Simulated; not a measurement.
# Ba2Zn2F8, r2SCAN: a self-consistent calculation at fixed positions

Program: an electronic-structure code (development build), plane waves with its own PAW datasets. The cell is a known structure type with other elements put in, at an estimated volume, with no exact symmetry. It was generated, and needn't be a real material.

## Input

Lengths are in Å, energies in eV and positions fractional. Keys for the starting density, mixing and convergence are left out.

```yaml
crystal:
  lattice:
    - [4.24925513, -0.00128001, -0.0029654]
    - [2.12684662, -7.34745198, 0.00574209]
    - [0.00413059, 0.00580599, -5.89726801]
  atoms:
    - { symbol: Ba, position: [0.885113, 0.30215, 0.551679] }
    - { symbol: Ba, position: [0.153378, 0.717925, 0.032273] }
    - { symbol: Zn, position: [0.423424, 0.187179, 0.005559] }
    - { symbol: Zn, position: [0.60893, 0.814574, 0.496546] }
    - { symbol: F, position: [0.33551, 0.385372, 0.780051] }
    - { symbol: F, position: [0.706149, 0.606081, 0.300378] }
    - { symbol: F, position: [0.333952, 0.327467, 0.253448] }
    - { symbol: F, position: [0.669443, 0.673649, 0.758278] }
    - { symbol: F, position: [0.473003, 0.058999, 0.658138] }
    - { symbol: F, position: [0.540168, 0.925103, 0.175196] }
    - { symbol: F, position: [0.91669, 0.148385, 0.989103] }
    - { symbol: F, position: [0.069804, 0.844219, 0.479686] }
kpoints:
  mp_grid: { grid: [5, 3, 3], shift: [0.0, 0.0, 0.0] }
magnetization:
  spin_polarized: false
scf:
  occupations: { method: cold, width: 0.0406 }
  lower_state_search: "off"
hamiltonian:
  pseudopotentials: { kind: paw }
  xc: r2scan
basis:
  ecutwfc: 500
```

## Result

- Free energy: -25075.3974 eV per cell, -2089.6164 eV per atom (its zero depends on the PAW datasets)
- Energy extrapolated to zero smearing: -25075.3974 eV per cell
- Valence electrons: 100
- k-points at the start of the run: 23
- Spin: not polarised

Electrons near each atom are the smooth valence density's integral over a sphere (radii in Å: Ba 1.40, Zn 1.40, F 0.96). The spheres may overlap, only waves up to 11 Å⁻¹ are summed, and the values aren't ionic charges.

| Atom | Electrons |
|---|---|
| Ba 1 | 7.33 |
| Ba 2 | 7.30 |
| Zn 3 | 11.72 |
| Zn 4 | 11.83 |
| F 5 | 6.76 |
| F 6 | 6.76 |
| F 7 | 6.78 |
| F 8 | 6.77 |
| F 9 | 6.74 |
| F 10 | 6.75 |
| F 11 | 6.72 |
| F 12 | 6.73 |

Long-wave Fourier components of the smooth valence density, as its integral over the cell times exp(-iG·r), in electrons:

| h k l | d, Å | Re | Im |
|---|---|---|---|
| 0 1 0 | 7.347 | 7.91 | 0.78 |
| 0 0 1 | 5.897 | -1.05 | -0.32 |
| 0 1 -1 | 4.603 | -4.33 | -15.9 |
| 0 1 1 | 4.595 | 5.73 | -17.4 |
| 1 1 0 | 4.083 | -21.5 | 1.71 |
| 1 0 0 | 4.081 | -21.0 | 2.48 |
| 0 2 0 | 3.673 | -21.5 | 1.95 |
| 1 0 1 | 3.359 | -1.22 | -11.8 |
| 1 1 1 | 3.358 | 3.06 | 13.5 |
| 1 1 -1 | 3.356 | 4.25 | 10.9 |
| 1 0 -1 | 3.353 | -1.55 | -10.8 |
| 1 2 0 | 3.211 | 9.36 | 0.10 |
| 1 -1 0 | 3.209 | 10.1 | -0.72 |
| 0 2 -1 | 3.121 | -7.18 | -20.0 |

This state isn't known to be the ground state.
